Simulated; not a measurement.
# CdZr3, r2SCAN: a self-consistent calculation at fixed positions

Program: an electronic-structure code (development build), plane waves with its own PAW datasets. The cell is a known structure type with other elements put in, then strained and with its atoms displaced. It was generated, and needn't be a real material.

## Input

Lengths are in Å, energies in eV and positions fractional. Keys for the starting density, mixing and convergence are left out.

```yaml
crystal:
  lattice:
    - [4.456057, -0.082464, 0.001245]
    - [-0.082464, 4.510073, 0.003489]
    - [0.001245, 0.003489, 4.392268]
  atoms:
    - { symbol: Cd, position: [0.025401, 0.998331, 0.007236] }
    - { symbol: Zr, position: [0.968797, 0.523081, 0.481201] }
    - { symbol: Zr, position: [0.527948, 0.980407, 0.517723] }
    - { symbol: Zr, position: [0.502596, 0.516017, 0.005176] }
kpoints:
  mp_grid: { grid: [4, 4, 4], shift: [0.5, 0.0, 0.0] }
magnetization:
  spin_polarized: false
scf:
  occupations: { method: gaussian, width: 0.0135 }
  lower_state_search: "off"
hamiltonian:
  pseudopotentials: { kind: paw }
  xc: r2scan
basis:
  ecutwfc: 500
```

## Result

- Free energy: -20853.2450 eV per cell, -5213.3113 eV per atom (its zero depends on the PAW datasets)
- Energy extrapolated to zero smearing: -20853.2448 eV per cell
- Valence electrons: 56
- k-points at the start of the run: 32
- Spin: not polarised

Electrons near each atom are the smooth valence density's integral over a sphere (radii in Å: Cd 1.40, Zr 1.40). The spheres may overlap, only waves up to 11 Å⁻¹ are summed, and the values aren't ionic charges.

| Atom | Electrons |
|---|---|
| Cd 1 | 18.98 |
| Zr 2 | 10.08 |
| Zr 3 | 10.06 |
| Zr 4 | 10.06 |

Long-wave Fourier components of the smooth valence density, as its integral over the cell times exp(-iG·r), in electrons:

| h k l | d, Å | Re | Im |
|---|---|---|---|
| 0 1 0 | 4.508 | 8.12 | 3.37 |
| 1 0 0 | 4.454 | 7.79 | 0.70 |
| 0 0 1 | 4.392 | 8.13 | -1.09 |
| 1 -1 0 | 3.228 | 8.25 | -2.11 |
| 0 1 1 | 3.148 | 7.82 | 0.06 |
| 0 1 -1 | 3.143 | 7.72 | -1.87 |
| 1 0 1 | 3.128 | 7.51 | -6.18 |
| 1 0 -1 | 3.126 | 7.65 | -2.59 |
| 1 1 0 | 3.111 | 7.53 | -2.81 |
| 1 -1 -1 | 2.602 | 26.3 | -0.76 |
| 1 -1 1 | 2.600 | 25.5 | -2.11 |
| 1 1 1 | 2.541 | 25.5 | -2.94 |
| 1 1 -1 | 2.537 | 25.8 | -1.62 |
| 0 2 0 | 2.254 | 21.9 | -0.85 |

This state isn't known to be the ground state.
